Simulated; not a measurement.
# Pt8In4Sr8, r2SCAN: a self-consistent calculation at fixed positions

Program: an electronic-structure code (development build), plane waves with its own PAW datasets. The cell is strained, with displaced atoms. It was generated, and needn't be a real material.

## Input

Lengths are in Å, energies in eV and positions fractional. Keys for the starting density, mixing and convergence are left out.

```yaml
crystal:
  lattice:
    - [5.398303, 9.229998, -0.133849]
    - [5.050846, -2.87813, 0.053808]
    - [1.882272, 0.181506, -7.997298]
  atoms:
    - { symbol: Pt, position: [0.14497, 0.132879, 0.997061] }
    - { symbol: Pt, position: [0.637525, 0.628383, 0.993924] }
    - { symbol: Pt, position: [0.003039, 0.734385, 0.496722] }
    - { symbol: Pt, position: [0.500261, 0.221677, 0.506169] }
    - { symbol: Pt, position: [0.356264, 0.363512, 0.002653] }
    - { symbol: Pt, position: [0.862548, 0.885012, 0.995688] }
    - { symbol: Pt, position: [0.500979, 0.780955, 0.490573] }
    - { symbol: Pt, position: [0.998163, 0.273705, 0.498187] }
    - { symbol: In, position: [0.076586, 0.92563, 0.748442] }
    - { symbol: In, position: [0.558397, 0.432834, 0.757081] }
    - { symbol: In, position: [0.434494, 0.567017, 0.253334] }
    - { symbol: In, position: [0.92737, 0.067753, 0.26398] }
    - { symbol: Sr, position: [0.245576, 0.46327, 0.647309] }
    - { symbol: Sr, position: [0.750452, 0.958408, 0.64786] }
    - { symbol: Sr, position: [0.38938, 0.9121, 0.853294] }
    - { symbol: Sr, position: [0.896591, 0.407047, 0.857465] }
    - { symbol: Sr, position: [0.26111, 0.046313, 0.352512] }
    - { symbol: Sr, position: [0.747058, 0.564036, 0.345778] }
    - { symbol: Sr, position: [0.094047, 0.602268, 0.159502] }
    - { symbol: Sr, position: [0.610478, 0.088396, 0.158476] }
kpoints:
  mp_grid: { grid: [2, 3, 3], shift: [0.0, 0.5, 0.0] }
magnetization:
  spin_polarized: false
scf:
  occupations: { method: gaussian, width: 0.1182 }
  lower_state_search: "off"
hamiltonian:
  pseudopotentials: { kind: paw }
  xc: r2scan
basis:
  ecutwfc: 500
```

## Result

- Free energy: -151200.3611 eV per cell, -7560.0181 eV per atom (its zero depends on the PAW datasets)
- Energy extrapolated to zero smearing: -151200.3458 eV per cell
- Valence electrons: 276
- k-points at the start of the run: 10
- Spin: not polarised

Electrons near each atom are the smooth valence density's integral over a sphere (radii in Å: Pt 1.40, In 1.40, Sr 1.40). The spheres may overlap, only waves up to 11 Å⁻¹ are summed, and the values aren't ionic charges.

| Atom | Electrons |
|---|---|
| Pt 1 | 17.02 |
| Pt 2 | 17.01 |
| Pt 3 | 17.06 |
| Pt 4 | 17.06 |
| Pt 5 | 17.03 |
| Pt 6 | 17.00 |
| Pt 7 | 17.08 |
| Pt 8 | 17.03 |
| In 9 | 11.60 |
| In 10 | 11.62 |
| In 11 | 11.62 |
| In 12 | 11.64 |
| Sr 13 | 8.06 |
| Sr 14 | 8.06 |
| Sr 15 | 8.09 |
| Sr 16 | 8.08 |
| Sr 17 | 8.07 |
| Sr 18 | 8.07 |
| Sr 19 | 8.09 |
| Sr 20 | 8.10 |

Long-wave Fourier components of the smooth valence density, as its integral over the cell times exp(-iG·r), in electrons:

| h k l | d, Å | Re | Im |
|---|---|---|---|
| 1 0 0 | 10.576 | -0.61 | -1.26 |
| 0 0 1 | 7.997 | -1.32 | -0.84 |
| 1 0 1 | 6.885 | 1.34 | -0.19 |
| 1 0 -1 | 5.970 | -2.45 | -0.57 |
| 0 1 0 | 5.719 | 3.64 | 0.05 |
| 2 0 0 | 5.288 | 54.9 | 0.61 |
| 0 1 1 | 5.105 | -0.51 | -2.16 |
| 1 -1 0 | 5.064 | 56.8 | 0.11 |
| 1 1 0 | 4.998 | 7.53 | 1.36 |
| 1 1 1 | 4.749 | 0.15 | -0.05 |
| 2 0 1 | 4.744 | -40.1 | -1.08 |
| 1 -1 -1 | 4.460 | 33.8 | -1.79 |
| 0 1 -1 | 4.301 | -3.26 | -1.91 |
| 2 0 -1 | 4.139 | -58.5 | 1.59 |

This state isn't known to be the ground state.
